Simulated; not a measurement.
# IrF6Ba, r2SCAN: a self-consistent calculation at fixed positions

Program: an electronic-structure code (development build), plane waves with its own PAW datasets. The cell is strained, with displaced atoms. It was generated, and needn't be a real material.

## Input

Lengths are in Å, energies in eV and positions fractional. Keys for the starting density, mixing and convergence are left out.

```yaml
crystal:
  lattice:
    - [3.740006, 2.15453, 2.473513]
    - [-3.741389, 2.177758, 2.455189]
    - [0.019425, -4.288387, 2.425746]
  atoms:
    - { symbol: Ir, position: [0.032697, 0.990574, 0.051904] }
    - { symbol: F, position: [0.235337, 0.365017, 0.944879] }
    - { symbol: F, position: [0.933133, 0.251125, 0.334316] }
    - { symbol: F, position: [0.298949, 0.938266, 0.22873] }
    - { symbol: F, position: [0.739602, 0.648127, 0.096065] }
    - { symbol: F, position: [0.061905, 0.771494, 0.711573] }
    - { symbol: F, position: [0.696908, 0.069932, 0.741631] }
    - { symbol: Ba, position: [0.512241, 0.463647, 0.517546] }
kpoints:
  mp_grid: { grid: [4, 4, 4], shift: [0.5, 0.0, 0.5] }
magnetization:
  spin_polarized: false
scf:
  occupations: { method: fermi_dirac }
  lower_state_search: "off"
hamiltonian:
  pseudopotentials: { kind: paw }
  xc: r2scan
basis:
  ecutwfc: 500
```

## Result

- Free energy: -22771.5876 eV per cell, -2846.4485 eV per atom (its zero depends on the PAW datasets)
- Energy extrapolated to zero smearing: -22771.5007 eV per cell
- Valence electrons: 69
- k-points at the start of the run: 32
- Spin: not polarised

Electrons near each atom are the smooth valence density's integral over a sphere (radii in Å: Ir 1.40, F 0.96, Ba 1.40). The spheres may overlap, only waves up to 11 Å⁻¹ are summed, and the values aren't ionic charges.

| Atom | Electrons |
|---|---|
| Ir 1 | 17.30 |
| F 2 | 6.67 |
| F 3 | 6.76 |
| F 4 | 7.17 |
| F 5 | 6.67 |
| F 6 | 6.76 |
| F 7 | 6.71 |
| Ba 8 | 7.30 |

Long-wave Fourier components of the smooth valence density, as its integral over the cell times exp(-iG·r), in electrons:

| h k l | d, Å | Re | Im |
|---|---|---|---|
| 1 0 0 | 4.876 | 14.8 | -1.88 |
| 0 1 0 | 4.870 | 11.6 | -0.75 |
| 0 0 1 | 4.822 | 13.5 | -4.08 |
| 1 -1 0 | 3.741 | 12.8 | -3.85 |
| 0 1 -1 | 3.740 | 10.5 | 6.07 |
| 1 0 -1 | 3.720 | 13.6 | -1.77 |
| 1 1 0 | 3.212 | 11.2 | -1.43 |
| 1 0 1 | 3.197 | 7.37 | -7.42 |
| 0 1 1 | 3.181 | 5.82 | 0.88 |
| 1 1 -1 | 2.968 | 19.6 | -0.45 |
| 1 -1 1 | 2.967 | 11.7 | -5.92 |
| 1 -1 -1 | 2.944 | 16.4 | 1.64 |
| 1 1 1 | 2.451 | -23.5 | -1.73 |
| 2 0 0 | 2.438 | -1.23 | -4.97 |

This state isn't known to be the ground state.
